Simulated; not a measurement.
# Ag2Fe2S4, r2SCAN +U: a self-consistent calculation at fixed positions

Program: an electronic-structure code (development build), plane waves with its own PAW datasets. The cell matches entry 9004979 of the Crystallography Open Database, at 1.004 times its volume per atom.

## Input

Lengths are in Å, energies in eV and positions fractional. Keys for the starting density, mixing and convergence are left out.

```yaml
crystal:
  lattice:
    - [-2.72260893, 2.72260893, 5.43204822]
    - [2.72260893, -2.72260893, 5.43204822]
    - [2.72260893, 2.72260893, -5.43204822]
  atoms:
    - { symbol: Ag, position: [0.0, 0.0, 0.0] }
    - { symbol: Ag, position: [0.75, 0.25, 0.5] }
    - { symbol: Fe, position: [0.5, 0.5, 0.0] }
    - { symbol: Fe, position: [0.25, 0.75, 0.5] }
    - { symbol: S, position: [0.375, 0.4107, 0.5357] }
    - { symbol: S, position: [0.5893, 0.125, 0.9643] }
    - { symbol: S, position: [0.875, 0.8393, 0.4643] }
    - { symbol: S, position: [0.1607, 0.625, 0.0357] }
kpoints:
  mp_grid: { grid: [4, 4, 5], shift: [0.5, 0.5, 0.5] }
magnetization:
  spin_polarized: true
scf:
  occupations: { method: fermi_dirac }
hamiltonian:
  pseudopotentials: { kind: paw }
  xc: r2scan
  hubbard:
    projectors: all-electron-ortho-atomic
    sites: [{ species: Fe, l: d, u_eff: 6.59 }]
total_charge: -1
basis:
  ecutwfc: 500
```

## Result

- Free energy: -27792.6990 eV per cell, -3474.0874 eV per atom (its zero depends on the PAW datasets)
- Energy extrapolated to zero smearing: -27792.6592 eV per cell
- Valence electrons: 95
- k-points at the start of the run: 40 (the crystal's symmetry wasn't imposed)
- Spin: collinear
- Total spin moment of the cell: about -7.0 μB

Electrons near each atom are the smooth valence density's integral over a sphere (radii in Å: Ag 1.40, Fe 1.40, S 1.32). The spheres may overlap, only waves up to 11 Å⁻¹ are summed, and the values aren't ionic charges. The spin moments are the program's own, from other spheres that don't overlap.

| Atom | Electrons | Spin moment, μB |
|---|---|---|
| Ag 1 | 18.21 | 0.07 |
| Ag 2 | 18.21 | 0.07 |
| Fe 3 | 15.70 | -3.40 |
| Fe 4 | 15.70 | -3.40 |
| S 5 | 5.63 | 0.07 |
| S 6 | 5.63 | 0.07 |
| S 7 | 5.63 | 0.07 |
| S 8 | 5.63 | 0.07 |

Long-wave Fourier components of the smooth valence density, as its integral over the cell times exp(-iG·r), in electrons:

| h k l | d, Å | Re | Im |
|---|---|---|---|
| 0 1 0 | 4.868 | 0.93 | -0.93 |
| 0 1 -1 | 4.868 | 0.93 | 0.93 |
| 1 0 0 | 4.868 | 0.93 | 0.93 |
| 1 0 -1 | 4.868 | 0.93 | -0.93 |
| 0 2 -1 | 3.141 | 49.2 | -11.3 |
| 1 1 0 | 3.141 | 49.2 | 11.3 |
| 1 1 -2 | 3.141 | 49.2 | 11.3 |
| 2 0 -1 | 3.141 | 49.2 | -11.3 |
| 1 2 -2 | 3.015 | 2.18 | -2.18 |
| 1 2 -1 | 3.015 | 2.18 | 2.18 |
| 2 1 -2 | 3.015 | 2.18 | 2.18 |
| 2 1 -1 | 3.015 | 2.18 | -2.18 |
| 1 -1 1 | 2.723 | 36.4 | 0.00 |
| 1 -1 -1 | 2.723 | 36.4 | 0.00 |

This state isn't known to be the ground state.
